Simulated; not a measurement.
# LaSe, r2SCANh: a self-consistent calculation at fixed positions

Program: an electronic-structure code (development build), plane waves with its own PAW datasets. The cell is a known structure type with other elements put in, at an estimated volume. It was generated, and needn't be a real material.

## Input

Lengths are in Å, energies in eV and positions fractional. Keys for the starting density, mixing and convergence are left out.

```yaml
crystal:
  lattice:
    - [0.0, 2.907456, 2.907456]
    - [2.907456, 0.0, 2.907456]
    - [2.907456, 2.907456, 0.0]
  atoms:
    - { symbol: La, position: [0.0, 0.0, 0.0] }
    - { symbol: Se, position: [0.5, 0.5, 0.5] }
kpoints:
  mp_grid: { grid: [3, 3, 3], shift: [0, 0, 0] }
magnetization:
  spin_polarized: false
scf:
  occupations: { method: cold, width: 0.1519 }
hamiltonian:
  pseudopotentials: { kind: paw }
  xc: r2scanh
basis:
  ecutwfc: 500
```

## Result

The hybrid ran on the mesh above. Its free energy and density were then corrected to a 5×5×5 mesh, by adding the change that an r2SCAN run showed between the two meshes.

- Free energy: -11746.6886 eV per cell, -5873.3443 eV per atom (its zero depends on the PAW datasets)
- Valence electrons: 27
- k-points at the start of the run: 4
- Spin: not polarised

Electrons near each atom are the smooth valence density's integral over a sphere (radii in Å: La 1.40, Se 1.40). The spheres may overlap, only waves up to 11 Å⁻¹ are summed, and the values aren't ionic charges.

| Atom | Electrons |
|---|---|
| La 1 | 8.28 |
| Se 2 | 15.34 |

Long-wave Fourier components of the smooth valence density, as its integral over the cell times exp(-iG·r), in electrons:

| h k l | d, Å | Re | Im |
|---|---|---|---|
| 0 0 1 | 3.357 | -6.96 | 0.00 |
| 0 1 0 | 3.357 | -6.96 | 0.00 |
| 1 0 0 | 3.357 | -6.96 | 0.00 |
| 1 1 1 | 3.357 | -6.96 | 0.00 |
| 0 1 1 | 2.908 | 14.5 | 0.00 |
| 1 0 1 | 2.908 | 14.5 | 0.00 |
| 1 1 0 | 2.908 | 14.5 | 0.00 |
| 0 1 -1 | 2.056 | 9.53 | 0.00 |
| 1 0 -1 | 2.056 | 9.53 | 0.00 |
| 1 1 2 | 2.056 | 9.53 | 0.00 |
| 1 -1 0 | 2.056 | 9.53 | 0.00 |
| 1 2 1 | 2.056 | 9.53 | 0.00 |
| 2 1 1 | 2.056 | 9.53 | 0.00 |
| 0 1 2 | 1.753 | -5.98 | 0.00 |

This state isn't known to be the ground state.
